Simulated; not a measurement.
# HfLi2F6, PBE: a self-consistent calculation at fixed positions

Program: an electronic-structure code (development build), plane waves with its own PAW datasets. The cell matches entry 4331655 of the Crystallography Open Database, at 0.992 times its volume per atom.

## Input

Lengths are in Å, energies in eV and positions fractional. Keys for the starting density, mixing and convergence are left out.

```yaml
crystal:
  lattice:
    - [2.48079, 4.296851, 0.0]
    - [-2.48079, 4.296851, 0.0]
    - [0.0, 0.0, 4.632557]
  atoms:
    - { symbol: Hf, position: [0.0, 0.0, 0.0] }
    - { symbol: Li, position: [0.3333, 0.3334, 0.5] }
    - { symbol: Li, position: [0.6667, 0.6666, 0.5] }
    - { symbol: F, position: [0.0, 0.3278, 0.2554] }
    - { symbol: F, position: [0.6722, 0.0, 0.2554] }
    - { symbol: F, position: [0.3278, 0.6722, 0.2554] }
    - { symbol: F, position: [0.6722, 0.3278, 0.7446] }
    - { symbol: F, position: [0.3278, 0.0, 0.7446] }
    - { symbol: F, position: [0.0, 0.6722, 0.7446] }
kpoints:
  mp_grid: { grid: [4, 4, 4], shift: [0.0, 0.0, 0.0] }
magnetization:
  spin_polarized: false
scf:
  occupations: { method: fermi_dirac }
  lower_state_search: "off"
hamiltonian:
  pseudopotentials: { kind: paw }
  xc: pbe
basis:
  ecutwfc: 420
```

## Result

- Free energy: -20995.1832 eV per cell, -2332.7981 eV per atom (its zero depends on the PAW datasets)
- Energy extrapolated to zero smearing: -20995.1832 eV per cell
- Valence electrons: 74
- k-points at the start of the run: 24
- Spin: not polarised

Electrons near each atom are the smooth valence density's integral over a sphere (radii in Å: Hf 1.40, Li 1.40, F 0.96). The spheres may overlap, only waves up to 11 Å⁻¹ are summed, and the values aren't ionic charges.

| Atom | Electrons |
|---|---|
| Hf 1 | 24.45 |
| Li 2 | 3.48 |
| Li 3 | 3.48 |
| F 4 | 6.76 |
| F 5 | 6.76 |
| F 6 | 6.76 |
| F 7 | 6.76 |
| F 8 | 6.76 |
| F 9 | 6.76 |

Long-wave Fourier components of the smooth valence density, as its integral over the cell times exp(-iG·r), in electrons:

| h k l | d, Å | Re | Im |
|---|---|---|---|
| 0 0 1 | 4.633 | 15.3 | 0.00 |
| 0 1 0 | 4.297 | 19.2 | 0.00 |
| 1 1 0 | 4.297 | 19.2 | 0.00 |
| 1 0 0 | 4.297 | 19.2 | 0.00 |
| 0 1 1 | 3.150 | 19.6 | 0.00 |
| 0 1 -1 | 3.150 | 19.6 | 0.00 |
| 1 1 1 | 3.150 | 19.6 | 0.00 |
| 1 1 -1 | 3.150 | 19.6 | 0.00 |
| 1 0 1 | 3.150 | 19.6 | 0.00 |
| 1 0 -1 | 3.150 | 19.6 | 0.00 |
| 1 2 0 | 2.481 | 3.88 | 0.00 |
| 1 -1 0 | 2.481 | 3.88 | 0.00 |
| 2 1 0 | 2.481 | 3.88 | 0.00 |
| 0 0 2 | 2.316 | -10.2 | 0.00 |

This state isn't known to be the ground state.
